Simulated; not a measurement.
# BaAu2I2H6, r2SCAN: a self-consistent calculation at fixed positions

Program: an electronic-structure code (development build), plane waves with its own PAW datasets. The cell is a crystal's, with a point defect. It was generated, and needn't be a real material.

## Input

Lengths are in Å, energies in eV and positions fractional. Keys for the starting density, mixing and convergence are left out.

```yaml
crystal:
  lattice:
    - [3.155269, 5.61932, -0.036239]
    - [-3.131734, 5.605732, -0.039965]
    - [0.003735, -0.044091, 6.385697]
  atoms:
    - { symbol: Ba, position: [0.670086, 0.661924, 0.249432] }
    - { symbol: Au, position: [0.33499, 0.329375, 0.25052] }
    - { symbol: Au, position: [0.660645, 0.664964, 0.750834] }
    - { symbol: I, position: [0.998813, 0.992604, 0.993212] }
    - { symbol: I, position: [0.004179, 0.000408, 0.503183] }
    - { symbol: H, position: [0.147889, 0.154934, 0.241683] }
    - { symbol: H, position: [0.850873, 0.308974, 0.744864] }
    - { symbol: H, position: [0.689436, 0.156095, 0.248748] }
    - { symbol: H, position: [0.849949, 0.841997, 0.750237] }
    - { symbol: H, position: [0.15249, 0.691293, 0.249061] }
    - { symbol: H, position: [0.312512, 0.8377, 0.757711] }
kpoints:
  mp_grid: { grid: [4, 4, 3], shift: [0.0, 0.0, 0.5] }
magnetization:
  spin_polarized: false
scf:
  occupations: { method: fermi_dirac }
  lower_state_search: "off"
hamiltonian:
  pseudopotentials: { kind: paw }
  xc: r2scan
basis:
  ecutwfc: 500
```

## Result

- Free energy: -47437.5836 eV per cell, -4312.5076 eV per atom (its zero depends on the PAW datasets)
- Energy extrapolated to zero smearing: -47437.4958 eV per cell
- Valence electrons: 88
- k-points at the start of the run: 26
- Spin: not polarised

Electrons near each atom are the smooth valence density's integral over a sphere (radii in Å: Ba 1.40, Au 1.40, I 1.40, H 0.66). The spheres may overlap, only waves up to 11 Å⁻¹ are summed, and the values aren't ionic charges.

| Atom | Electrons |
|---|---|
| Ba 1 | 7.29 |
| Au 2 | 17.77 |
| Au 3 | 17.82 |
| I 4 | 15.04 |
| I 5 | 15.05 |
| H 6 | 0.56 |
| H 7 | 0.54 |
| H 8 | 0.57 |
| H 9 | 0.52 |
| H 10 | 0.56 |
| H 11 | 0.55 |

Long-wave Fourier components of the smooth valence density, as its integral over the cell times exp(-iG·r), in electrons:

| h k l | d, Å | Re | Im |
|---|---|---|---|
| 0 0 1 | 6.385 | 0.12 | -6.44 |
| 1 1 0 | 5.612 | 10.6 | -5.99 |
| 1 0 0 | 5.495 | 9.55 | 5.29 |
| 0 1 0 | 5.475 | 9.99 | 5.95 |
| 1 1 -1 | 4.244 | -22.3 | -3.35 |
| 1 1 1 | 4.187 | 22.1 | 5.07 |
| 1 0 -1 | 4.177 | 21.4 | -2.52 |
| 0 1 -1 | 4.172 | 22.2 | -2.30 |
| 1 0 1 | 4.154 | -21.5 | 3.42 |
| 0 1 1 | 4.141 | -22.1 | 3.80 |
| 2 1 0 | 3.221 | 48.6 | 1.08 |
| 1 2 0 | 3.209 | 48.5 | 2.13 |
| 0 0 2 | 3.193 | -11.3 | 0.60 |
| 1 -1 0 | 3.143 | 47.7 | -0.90 |

This state isn't known to be the ground state.
